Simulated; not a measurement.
# F6In2, r2SCAN: a self-consistent calculation at fixed positions

Program: an electronic-structure code (development build), plane waves with its own PAW datasets. The cell is a known structure type with other elements put in, at an estimated volume. It was generated, and needn't be a real material.

## Input

Lengths are in Å, energies in eV and positions fractional. Keys for the starting density, mixing and convergence are left out.

```yaml
crystal:
  lattice:
    - [4.933729, 0.0, 0.0]
    - [0.0, 4.933729, 0.0]
    - [0.0, 0.0, 4.933729]
  atoms:
    - { symbol: F, position: [0.25, 0.0, 0.5] }
    - { symbol: F, position: [0.5, 0.75, 0.0] }
    - { symbol: F, position: [0.75, 0.0, 0.5] }
    - { symbol: F, position: [0.5, 0.25, 0.0] }
    - { symbol: F, position: [0.0, 0.5, 0.75] }
    - { symbol: F, position: [0.0, 0.5, 0.25] }
    - { symbol: In, position: [0.0, 0.0, 0.0] }
    - { symbol: In, position: [0.5, 0.5, 0.5] }
kpoints:
  mp_grid: { grid: [4, 4, 4], shift: [0.5, 0.5, 0.5] }
magnetization:
  spin_polarized: false
scf:
  occupations: { method: fermi_dirac, width: 0.1216 }
  lower_state_search: "off"
hamiltonian:
  pseudopotentials: { kind: paw }
  xc: r2scan
basis:
  ecutwfc: 500
```

## Result

- Free energy: -16078.1873 eV per cell, -2009.7734 eV per atom (its zero depends on the PAW datasets)
- Energy extrapolated to zero smearing: -16078.1489 eV per cell
- Valence electrons: 68
- k-points at the start of the run: 4
- Spin: not polarised

Electrons near each atom are the smooth valence density's integral over a sphere (radii in Å: F 0.96, In 1.40). The spheres may overlap, only waves up to 11 Å⁻¹ are summed, and the values aren't ionic charges.

| Atom | Electrons |
|---|---|
| F 1 | 6.59 |
| F 2 | 6.59 |
| F 3 | 6.59 |
| F 4 | 6.59 |
| F 5 | 6.59 |
| F 6 | 6.59 |
| In 7 | 10.61 |
| In 8 | 10.61 |

Long-wave Fourier components of the smooth valence density, as its integral over the cell times exp(-iG·r), in electrons:

| h k l | d, Å | Re | Im |
|---|---|---|---|
| 0 1 1 | 3.489 | 4.59 | 0.00 |
| 0 1 -1 | 3.489 | 4.59 | 0.00 |
| 1 0 1 | 3.489 | 4.59 | 0.00 |
| 1 0 -1 | 3.489 | 4.59 | 0.00 |
| 1 1 0 | 3.489 | 4.59 | 0.00 |
| 1 -1 0 | 3.489 | 4.59 | 0.00 |
| 0 0 2 | 2.467 | 22.2 | 0.00 |
| 0 2 0 | 2.467 | 22.2 | 0.00 |
| 2 0 0 | 2.467 | 22.2 | 0.00 |
| 0 1 2 | 2.206 | 17.5 | 0.00 |
| 0 1 -2 | 2.206 | 17.5 | 0.00 |
| 0 2 1 | 2.206 | -17.5 | 0.00 |
| 0 2 -1 | 2.206 | -17.5 | 0.00 |
| 1 0 2 | 2.206 | -17.5 | 0.00 |

This state isn't known to be the ground state.
